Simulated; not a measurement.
# Tl2As2Si2Ni6, a composed functional: a self-consistent calculation at fixed positions

Program: an electronic-structure code (development build), plane waves with its own PAW datasets. The cell is a stack of two films. It was generated, and needn't be a real material.

## Input

Lengths are in Å, energies in eV and positions fractional. Keys for the starting density, mixing and convergence are left out.

```yaml
crystal:
  lattice:
    - [3.54312, 0.038573, 0.004365]
    - [-0.038573, -3.5474, 0.082351]
    - [0.018701, -0.352842, 14.811917]
  atoms:
    - { symbol: Tl, position: [0.493826, 0.492068, 0.063218] }
    - { symbol: Tl, position: [0.457878, 0.507313, 0.320275] }
    - { symbol: As, position: [0.997653, 0.961976, 0.17901] }
    - { symbol: As, position: [0.968501, 0.970389, 0.427492] }
    - { symbol: Si, position: [0.884417, 0.79346, 0.685203] }
    - { symbol: Si, position: [0.959327, 0.810779, 0.907068] }
    - { symbol: Ni, position: [0.908329, 0.30496, 0.574188] }
    - { symbol: Ni, position: [0.918926, 0.327019, 0.806212] }
    - { symbol: Ni, position: [0.425071, 0.301944, 0.685475] }
    - { symbol: Ni, position: [0.407999, 0.290483, 0.914795] }
    - { symbol: Ni, position: [0.431119, 0.796925, 0.581386] }
    - { symbol: Ni, position: [0.439209, 0.80686, 0.797671] }
kpoints:
  mp_grid: { grid: [5, 5, 2], shift: [0.0, 0.0, 0.5] }
magnetization:
  spin_polarized: false
scf:
  occupations: { method: fermi_dirac }
  lower_state_search: "off"
hamiltonian:
  pseudopotentials: { kind: paw }
  xc: { exchange: { rpw86: 0.22, pbe: 0.78 }, correlation: lda }
basis:
  ecutwfc: 420
```

## Result

- Free energy: -69477.0247 eV per cell, -5789.7521 eV per atom (its zero depends on the PAW datasets)
- Energy extrapolated to zero smearing: -69476.8887 eV per cell
- Valence electrons: 172
- k-points at the start of the run: 25
- Spin: not polarised

Electrons near each atom are the smooth valence density's integral over a sphere (radii in Å: Tl 1.40, As 1.40, Si 1.40, Ni 1.38). The spheres may overlap, only waves up to 11 Å⁻¹ are summed, and the values aren't ionic charges.

| Atom | Electrons |
|---|---|
| Tl 1 | 11.42 |
| Tl 2 | 11.31 |
| As 3 | 13.84 |
| As 4 | 13.91 |
| Si 5 | 3.99 |
| Si 6 | 3.67 |
| Ni 7 | 17.88 |
| Ni 8 | 18.26 |
| Ni 9 | 18.25 |
| Ni 10 | 18.11 |
| Ni 11 | 17.96 |
| Ni 12 | 18.27 |

Long-wave Fourier components of the smooth valence density, as its integral over the cell times exp(-iG·r), in electrons:

| h k l | d, Å | Re | Im |
|---|---|---|---|
| 0 0 1 | 14.800 | -10.7 | 45.3 |
| 0 0 2 | 7.400 | -12.0 | -3.51 |
| 0 0 3 | 4.933 | -15.1 | 9.82 |
| 0 0 4 | 3.700 | -20.5 | -20.2 |
| 0 1 0 | 3.544 | -4.26 | -19.5 |
| 1 0 0 | 3.542 | -18.4 | -9.77 |
| 0 1 1 | 3.484 | 9.40 | -18.9 |
| 1 0 1 | 3.448 | -6.44 | -29.4 |
| 1 0 -1 | 3.443 | -18.4 | 16.3 |
| 0 1 -1 | 3.410 | -29.5 | 3.60 |
| 0 1 2 | 3.256 | 4.53 | -2.01 |
| 1 0 2 | 3.199 | 5.59 | 3.97 |
| 1 0 -2 | 3.191 | 1.81 | 2.02 |
| 0 1 -2 | 3.139 | -2.49 | 0.12 |

This state isn't known to be the ground state.
